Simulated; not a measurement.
# Al3Se9, PBE: a self-consistent calculation at fixed positions

Program: an electronic-structure code (development build), plane waves with its own PAW datasets. The cell is a known structure type with other elements put in, at an estimated volume. It was generated, and needn't be a real material.

## Input

Lengths are in Å, energies in eV and positions fractional. Keys for the starting density, mixing and convergence are left out.

```yaml
crystal:
  lattice:
    - [6.105537, 0.0, 0.0]
    - [-3.052769, 5.287556, 0.0]
    - [0.0, 0.0, 7.740286]
  atoms:
    - { symbol: Al, position: [0.0, 0.0, 0.0] }
    - { symbol: Al, position: [0.3333, 0.6667, 0.667] }
    - { symbol: Al, position: [0.6667, 0.3333, 0.333] }
    - { symbol: Se, position: [0.667, 0.667, 0.5] }
    - { symbol: Se, position: [0.333, 0.0, 0.5] }
    - { symbol: Se, position: [0.0, 0.333, 0.5] }
    - { symbol: Se, position: [0.167, 0.833, 0.167] }
    - { symbol: Se, position: [0.167, 0.334, 0.167] }
    - { symbol: Se, position: [0.666, 0.833, 0.167] }
    - { symbol: Se, position: [0.833, 0.167, 0.833] }
    - { symbol: Se, position: [0.334, 0.167, 0.833] }
    - { symbol: Se, position: [0.833, 0.666, 0.833] }
kpoints:
  mp_grid: { grid: [4, 4, 3], shift: [0.0, 0.0, 0.0] }
magnetization:
  spin_polarized: false
scf:
  occupations: { method: fermi_dirac, width: 0.0735 }
  lower_state_search: "off"
hamiltonian:
  pseudopotentials: { kind: paw }
  xc: pbe
basis:
  ecutwfc: 420
```

## Result

- Free energy: -50829.7632 eV per cell, -4235.8136 eV per atom (its zero depends on the PAW datasets)
- Energy extrapolated to zero smearing: -50829.7001 eV per cell
- Valence electrons: 153
- k-points at the start of the run: 17
- Spin: not polarised

Electrons near each atom are the smooth valence density's integral over a sphere (radii in Å: Al 1.40, Se 1.40). The spheres may overlap, only waves up to 11 Å⁻¹ are summed, and the values aren't ionic charges.

| Atom | Electrons |
|---|---|
| Al 1 | 4.03 |
| Al 2 | 2.07 |
| Al 3 | 2.07 |
| Se 4 | 15.02 |
| Se 5 | 15.02 |
| Se 6 | 15.02 |
| Se 7 | 15.00 |
| Se 8 | 15.00 |
| Se 9 | 15.00 |
| Se 10 | 15.00 |
| Se 11 | 15.00 |
| Se 12 | 15.00 |

Long-wave Fourier components of the smooth valence density, as its integral over the cell times exp(-iG·r), in electrons:

| h k l | d, Å | Re | Im |
|---|---|---|---|
| 0 0 1 | 7.740 | -0.12 | 0.00 |
| 1 0 0 | 5.288 | 13.9 | 0.00 |
| 0 1 0 | 5.288 | 13.9 | 0.00 |
| 1 -1 0 | 5.288 | 13.9 | 0.00 |
| 1 0 1 | 4.366 | -9.42 | 0.00 |
| 1 0 -1 | 4.366 | 26.3 | 0.00 |
| 0 1 1 | 4.366 | 26.3 | 0.00 |
| 0 1 -1 | 4.366 | -9.42 | 0.00 |
| 1 -1 1 | 4.366 | 26.3 | 0.00 |
| 1 -1 -1 | 4.366 | -9.42 | 0.00 |
| 0 0 2 | 3.870 | 0.24 | 0.00 |
| 1 0 2 | 3.123 | -22.2 | 0.00 |
| 1 0 -2 | 3.123 | 13.0 | 0.00 |
| 0 1 2 | 3.123 | 13.0 | 0.00 |

This state isn't known to be the ground state.
